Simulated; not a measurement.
# CsGa, PBE: a self-consistent calculation at fixed positions

Program: an electronic-structure code (development build), plane waves with its own PAW datasets. The system is an isolated atom, molecule or cluster in a periodic box.

## Input

Lengths are in Å, energies in eV and positions fractional. Keys for the starting density, mixing and convergence are left out.

```yaml
crystal:
  lattice:
    - [11.203364, 0.0, 0.0]
    - [0.0, 9.676506, 0.0]
    - [0.0, 0.0, 9.280752]
  atoms:
    - { symbol: Cs, position: [0.3586703, 0.430879103, 0.453976144], spin: 2.0 }
    - { symbol: Ga, position: [0.6413297, 0.569120897, 0.546023856], spin: 2.0 }
kpoints:
  mp_grid: { grid: [1, 1, 1], shift: [0.0, 0.0, 0.0] }
magnetization:
  spin_polarized: true
scf:
  occupations: { method: fermi_dirac }
hamiltonian:
  pseudopotentials: { kind: paw }
  xc: pbe
basis:
  ecutwfc: 420
```

## Result

- Free energy: -9451.2795 eV per cell, -4725.6397 eV per atom (its zero depends on the PAW datasets)
- Energy extrapolated to zero smearing: -9451.1948 eV per cell
- Valence electrons: 22
- k-points at the start of the run: 1
- Spin: collinear
- Total spin moment of the cell: about 2.0 μB

Electrons near each atom are the smooth valence density's integral over a sphere (radii in Å: Cs 1.40, Ga 1.40). The spheres may overlap, only waves up to 11 Å⁻¹ are summed, and the values aren't ionic charges. The spin moments are the program's own, from other spheres that don't overlap.

| Atom | Electrons | Spin moment, μB |
|---|---|---|
| Cs 1 | 6.67 | 0.08 |
| Ga 2 | 11.58 | 0.67 |

Long-wave Fourier components of the smooth valence density, as its integral over the cell times exp(-iG·r), in electrons:

| h k l | d, Å | Re | Im |
|---|---|---|---|
| 1 0 0 | 11.203 | -13.1 | 3.85 |
| 0 1 0 | 9.677 | -18.4 | 2.11 |
| 0 0 1 | 9.281 | -19.4 | 1.44 |
| 1 1 0 | 7.323 | 4.83 | -5.02 |
| 1 -1 0 | 7.323 | 17.3 | -2.22 |
| 1 0 1 | 7.147 | 7.41 | -4.79 |
| 1 0 -1 | 7.147 | 15.8 | -2.88 |
| 0 1 1 | 6.698 | 14.1 | -3.43 |
| 0 1 -1 | 6.698 | 18.6 | -0.75 |
| 1 1 1 | 5.749 | 0.63 | 5.35 |
| 1 1 -1 | 5.749 | -9.21 | 4.53 |
| 1 -1 1 | 5.749 | -13.2 | 3.55 |
| 1 -1 -1 | 5.749 | -17.7 | 0.85 |
| 2 0 0 | 5.602 | -3.50 | -5.20 |

This state isn't known to be the ground state.
